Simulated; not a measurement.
# Sr4Na2As4, a composed functional: a self-consistent calculation at fixed positions

Program: an electronic-structure code (development build), plane waves with its own PAW datasets. The cell is a known structure type with other elements put in, at an estimated volume. It was generated, and needn't be a real material.

## Input

Lengths are in Å, energies in eV and positions fractional. Keys for the starting density, mixing and convergence are left out.

```yaml
crystal:
  lattice:
    - [4.433815, 0.0, 0.0]
    - [2.216907, -8.429025, 0.0]
    - [0.0, 0.0, -7.567872]
  atoms:
    - { symbol: Sr, position: [0.29708, 0.40584, 0.39476] }
    - { symbol: Sr, position: [0.70292, 0.59416, 0.89476] }
    - { symbol: Sr, position: [0.46603, 0.06794, 0.73448] }
    - { symbol: Sr, position: [0.53397, 0.93206, 0.23448] }
    - { symbol: Na, position: [0.09575, 0.8085, 0.57788] }
    - { symbol: Na, position: [0.90425, 0.1915, 0.07788] }
    - { symbol: As, position: [0.06294, 0.87412, 0.94128] }
    - { symbol: As, position: [0.93706, 0.12588, 0.44128] }
    - { symbol: As, position: [0.32509, 0.34982, 0.98596] }
    - { symbol: As, position: [0.67491, 0.65018, 0.48596] }
kpoints:
  mp_grid: { grid: [4, 2, 3], shift: [0.5, 0.5, 0.0] }
magnetization:
  spin_polarized: false
scf:
  occupations: { method: fermi_dirac }
  lower_state_search: "off"
hamiltonian:
  pseudopotentials: { kind: paw }
  xc: { exchange: r2scan, correlation: pbe }
basis:
  ecutwfc: 500
```

## Result

- Free energy: -36662.0613 eV per cell, -3666.2061 eV per atom (its zero depends on the PAW datasets)
- Energy extrapolated to zero smearing: -36661.9177 eV per cell
- Valence electrons: 118
- k-points at the start of the run: 8
- Spin: not polarised

Electrons near each atom are the smooth valence density's integral over a sphere (radii in Å: Sr 1.40, Na 1.40, As 1.40). The spheres may overlap, only waves up to 11 Å⁻¹ are summed, and the values aren't ionic charges.

| Atom | Electrons |
|---|---|
| Sr 1 | 8.01 |
| Sr 2 | 8.01 |
| Sr 3 | 8.06 |
| Sr 4 | 8.06 |
| Na 5 | 8.50 |
| Na 6 | 8.50 |
| As 7 | 14.12 |
| As 8 | 14.12 |
| As 9 | 14.12 |
| As 10 | 14.12 |

Long-wave Fourier components of the smooth valence density, as its integral over the cell times exp(-iG·r), in electrons:

| h k l | d, Å | Re | Im |
|---|---|---|---|
| 0 1 0 | 8.429 | 10.9 | 0.00 |
| 0 1 1 | 5.631 | -10.9 | -9.80 |
| 0 1 -1 | 5.631 | 10.9 | -9.80 |
| 1 0 0 | 4.288 | 7.61 | 0.00 |
| 1 1 0 | 4.288 | 7.61 | 0.00 |
| 0 2 0 | 4.215 | -5.81 | 0.00 |
| 0 0 2 | 3.784 | 39.7 | 16.9 |
| 1 1 1 | 3.731 | -4.46 | 12.7 |
| 1 1 -1 | 3.731 | 4.46 | 12.7 |
| 1 0 1 | 3.731 | 4.46 | -12.7 |
| 1 0 -1 | 3.731 | -4.46 | -12.7 |
| 0 2 1 | 3.682 | 0.30 | 27.2 |
| 0 2 -1 | 3.682 | -0.30 | 27.2 |
| 1 2 0 | 3.481 | 26.7 | 0.00 |

This state isn't known to be the ground state.
